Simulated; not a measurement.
# BaNd2IrO5, BLYP: a self-consistent calculation at fixed positions

Program: an electronic-structure code (development build), plane waves with its own PAW datasets. The cell is a known structure type with other elements put in, then strained and with its atoms displaced. It was generated, and needn't be a real material.

## Input

Lengths are in Å, energies in eV and positions fractional. Keys for the starting density, mixing and convergence are left out.

```yaml
crystal:
  lattice:
    - [-0.026812, 6.128387, -0.047786]
    - [3.87533, -0.017307, -0.211779]
    - [2.246408, 3.10246, -5.971546]
  atoms:
    - { symbol: Ba, position: [0.005992, 0.034416, 0.015389] }
    - { symbol: Nd, position: [0.697659, 0.18741, 0.574949] }
    - { symbol: Nd, position: [0.286255, 0.7948, 0.394174] }
    - { symbol: Ir, position: [0.48886, 0.493295, 0.992776] }
    - { symbol: O, position: [0.157841, 0.359827, 0.303773] }
    - { symbol: O, position: [0.590923, 0.373785, 0.26906] }
    - { symbol: O, position: [0.883805, 0.60657, 0.728542] }
    - { symbol: O, position: [0.391972, 0.593021, 0.720675] }
    - { symbol: O, position: [0.559038, 0.989583, 0.018547] }
kpoints:
  mp_grid: { grid: [4, 5, 3], shift: [0.0, 0.0, 0.0] }
magnetization:
  spin_polarized: false
scf:
  occupations: { method: methfessel_paxton, width: 0.2466 }
  lower_state_search: "off"
hamiltonian:
  pseudopotentials: { kind: paw }
  xc: blyp
basis:
  ecutwfc: 420
```

## Result

- Free energy: -35481.9908 eV per cell, -3942.4434 eV per atom (its zero depends on the PAW datasets)
- Energy extrapolated to zero smearing: -35481.9693 eV per cell
- Valence electrons: 85
- k-points at the start of the run: 31
- Spin: not polarised

Electrons near each atom are the smooth valence density's integral over a sphere (radii in Å: Ba 1.40, Nd 1.40, Ir 1.40, O 0.95). The spheres may overlap, only waves up to 11 Å⁻¹ are summed, and the values aren't ionic charges.

| Atom | Electrons |
|---|---|
| Ba 1 | 7.40 |
| Nd 2 | 11.58 |
| Nd 3 | 11.76 |
| Ir 4 | 16.24 |
| O 5 | 5.72 |
| O 6 | 5.64 |
| O 7 | 5.61 |
| O 8 | 5.64 |
| O 9 | 5.80 |

Long-wave Fourier components of the smooth valence density, as its integral over the cell times exp(-iG·r), in electrons:

| h k l | d, Å | Re | Im |
|---|---|---|---|
| 0 0 1 | 5.815 | 4.28 | -2.26 |
| 1 0 1 | 5.459 | -20.1 | 2.14 |
| 1 0 0 | 5.384 | -20.1 | -0.94 |
| 0 1 1 | 3.788 | -8.76 | -3.03 |
| 0 1 0 | 3.547 | -11.5 | -2.32 |
| 1 0 2 | 3.301 | 3.84 | 4.11 |
| 1 -1 0 | 3.280 | -1.33 | 2.84 |
| 1 0 -1 | 3.252 | 0.86 | 0.32 |
| 1 1 1 | 3.250 | -2.25 | -1.23 |
| 2 0 1 | 3.064 | 12.7 | 2.30 |
| 1 1 2 | 2.967 | 18.6 | 2.57 |
| 1 -1 -1 | 2.966 | 19.6 | 1.60 |
| 0 0 2 | 2.907 | 6.14 | 1.38 |
| 0 1 2 | 2.898 | 5.57 | -5.02 |

This state isn't known to be the ground state.
